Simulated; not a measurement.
# Ag8Te4, PBE: a self-consistent calculation at fixed positions

Program: an electronic-structure code (development build), plane waves with its own PAW datasets. The cell is strained, with displaced atoms. It was generated, and needn't be a real material.

## Input

Lengths are in Å, energies in eV and positions fractional. Keys for the starting density, mixing and convergence are left out.

```yaml
crystal:
  lattice:
    - [3.03519, 0.009699, 7.364441]
    - [-0.052942, 4.462378, 0.028106]
    - [-8.056091, 0.096741, 0.053158]
  atoms:
    - { symbol: Ag, position: [0.36955, 0.133482, 0.346895] }
    - { symbol: Ag, position: [0.129383, 0.643738, 0.161306] }
    - { symbol: Ag, position: [0.621099, 0.849896, 0.641179] }
    - { symbol: Ag, position: [0.874643, 0.336959, 0.863005] }
    - { symbol: Ag, position: [0.987216, 0.842375, 0.656673] }
    - { symbol: Ag, position: [0.494158, 0.338744, 0.836929] }
    - { symbol: Ag, position: [0.01798, 0.131097, 0.344776] }
    - { symbol: Ag, position: [0.496015, 0.68334, 0.155786] }
    - { symbol: Te, position: [0.240049, 0.139261, 0.968379] }
    - { symbol: Te, position: [0.260945, 0.666015, 0.527681] }
    - { symbol: Te, position: [0.754345, 0.850911, 0.035741] }
    - { symbol: Te, position: [0.742921, 0.348894, 0.464706] }
kpoints:
  mp_grid: { grid: [3, 4, 3], shift: [0.5, 0.0, 0.5] }
magnetization:
  spin_polarized: false
scf:
  occupations: { method: fermi_dirac }
  lower_state_search: "off"
hamiltonian:
  pseudopotentials: { kind: paw }
  xc: pbe
basis:
  ecutwfc: 420
```

## Result

- Free energy: -88644.4587 eV per cell, -7387.0382 eV per atom (its zero depends on the PAW datasets)
- Energy extrapolated to zero smearing: -88644.4418 eV per cell
- Valence electrons: 216
- k-points at the start of the run: 19
- Spin: not polarised

Electrons near each atom are the smooth valence density's integral over a sphere (radii in Å: Ag 1.40, Te 1.40). The spheres may overlap, only waves up to 11 Å⁻¹ are summed, and the values aren't ionic charges.

| Atom | Electrons |
|---|---|
| Ag 1 | 18.11 |
| Ag 2 | 18.08 |
| Ag 3 | 18.07 |
| Ag 4 | 18.03 |
| Ag 5 | 18.01 |
| Ag 6 | 18.01 |
| Ag 7 | 18.05 |
| Ag 8 | 18.06 |
| Te 9 | 14.14 |
| Te 10 | 14.17 |
| Te 11 | 14.13 |
| Te 12 | 14.10 |

Long-wave Fourier components of the smooth valence density, as the integral over the cell of the density times exp(-iG·r), in electrons:

| h k l | d, Å | Re | Im |
|---|---|---|---|
| 0 0 1 | 7.466 | -1.12 | -2.90 |
| 1 0 0 | 7.384 | -0.73 | -2.63 |
| 1 0 -1 | 6.641 | 24.6 | 1.94 |
| 1 0 1 | 4.477 | -33.6 | -0.22 |
| 0 1 0 | 4.461 | 8.18 | 3.64 |
| 1 0 -2 | 3.988 | -2.96 | 1.74 |
| 2 0 -1 | 3.950 | 4.70 | -0.55 |
| 0 1 1 | 3.876 | -8.78 | -5.64 |
| 1 1 0 | 3.840 | 8.30 | -3.56 |
| 1 -1 0 | 3.798 | 8.41 | 0.55 |
| 0 1 -1 | 3.785 | -16.3 | -1.08 |
| 0 0 2 | 3.733 | 1.16 | 0.72 |
| 1 -1 -1 | 3.725 | 0.55 | 0.52 |
| 2 0 0 | 3.692 | 11.9 | 0.61 |

This state isn't known to be the ground state.
